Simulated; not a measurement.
# Cl2Li2Pd2, r2SCAN: a self-consistent calculation at fixed positions

Program: an electronic-structure code (development build), plane waves with its own PAW datasets. The cell is a known structure type with other elements put in, at an estimated volume. It was generated, and needn't be a real material.

## Input

Lengths are in Å, energies in eV and positions fractional. Keys for the starting density, mixing and convergence are left out.

```yaml
crystal:
  lattice:
    - [4.053234, 0.0, 0.0]
    - [0.0, 4.053234, 0.0]
    - [0.0, 0.0, 6.759499]
  atoms:
    - { symbol: Cl, position: [0.0, 0.0, 0.0] }
    - { symbol: Cl, position: [0.5, 0.5, 0.0] }
    - { symbol: Li, position: [0.5, 0.0, 0.659] }
    - { symbol: Li, position: [0.0, 0.5, 0.341] }
    - { symbol: Pd, position: [0.5, 0.0, 0.219] }
    - { symbol: Pd, position: [0.0, 0.5, 0.781] }
kpoints:
  mp_grid: { grid: [5, 5, 3], shift: [0.5, 0.5, 0.5] }
magnetization:
  spin_polarized: false
scf:
  occupations: { method: fermi_dirac }
  lower_state_search: "off"
hamiltonian:
  pseudopotentials: { kind: paw }
  xc: r2scan
basis:
  ecutwfc: 500
```

## Result

- Free energy: -16549.0939 eV per cell, -2758.1823 eV per atom (its zero depends on the PAW datasets)
- Energy extrapolated to zero smearing: -16549.0326 eV per cell
- Valence electrons: 56
- k-points at the start of the run: 12
- Spin: not polarised

Electrons near each atom are the smooth valence density's integral over a sphere (radii in Å: Cl 1.28, Li 1.40, Pd 1.40). The spheres may overlap, only waves up to 11 Å⁻¹ are summed, and the values aren't ionic charges.

| Atom | Electrons |
|---|---|
| Cl 1 | 6.37 |
| Cl 2 | 6.37 |
| Li 3 | 2.39 |
| Li 4 | 2.39 |
| Pd 5 | 17.23 |
| Pd 6 | 17.23 |

Long-wave Fourier components of the smooth valence density, as its integral over the cell times exp(-iG·r), in electrons:

| h k l | d, Å | Re | Im |
|---|---|---|---|
| 0 0 1 | 6.760 | 15.8 | 0.00 |
| 0 1 1 | 3.476 | 0.00 | -22.2 |
| 0 1 -1 | 3.476 | 0.00 | 22.2 |
| 1 0 1 | 3.476 | 0.00 | 22.2 |
| 1 0 -1 | 3.476 | 0.00 | -22.2 |
| 0 0 2 | 3.380 | -17.0 | 0.00 |
| 1 1 0 | 2.866 | -19.5 | 0.00 |
| 1 -1 0 | 2.866 | -19.5 | 0.00 |
| 1 1 1 | 2.639 | 3.42 | 0.00 |
| 1 1 -1 | 2.639 | 3.42 | 0.00 |
| 1 -1 1 | 2.639 | 3.42 | 0.00 |
| 1 -1 -1 | 2.639 | 3.42 | 0.00 |
| 0 1 2 | 2.596 | 0.00 | -10.8 |
| 0 1 -2 | 2.596 | 0.00 | 10.8 |

This state isn't known to be the ground state.
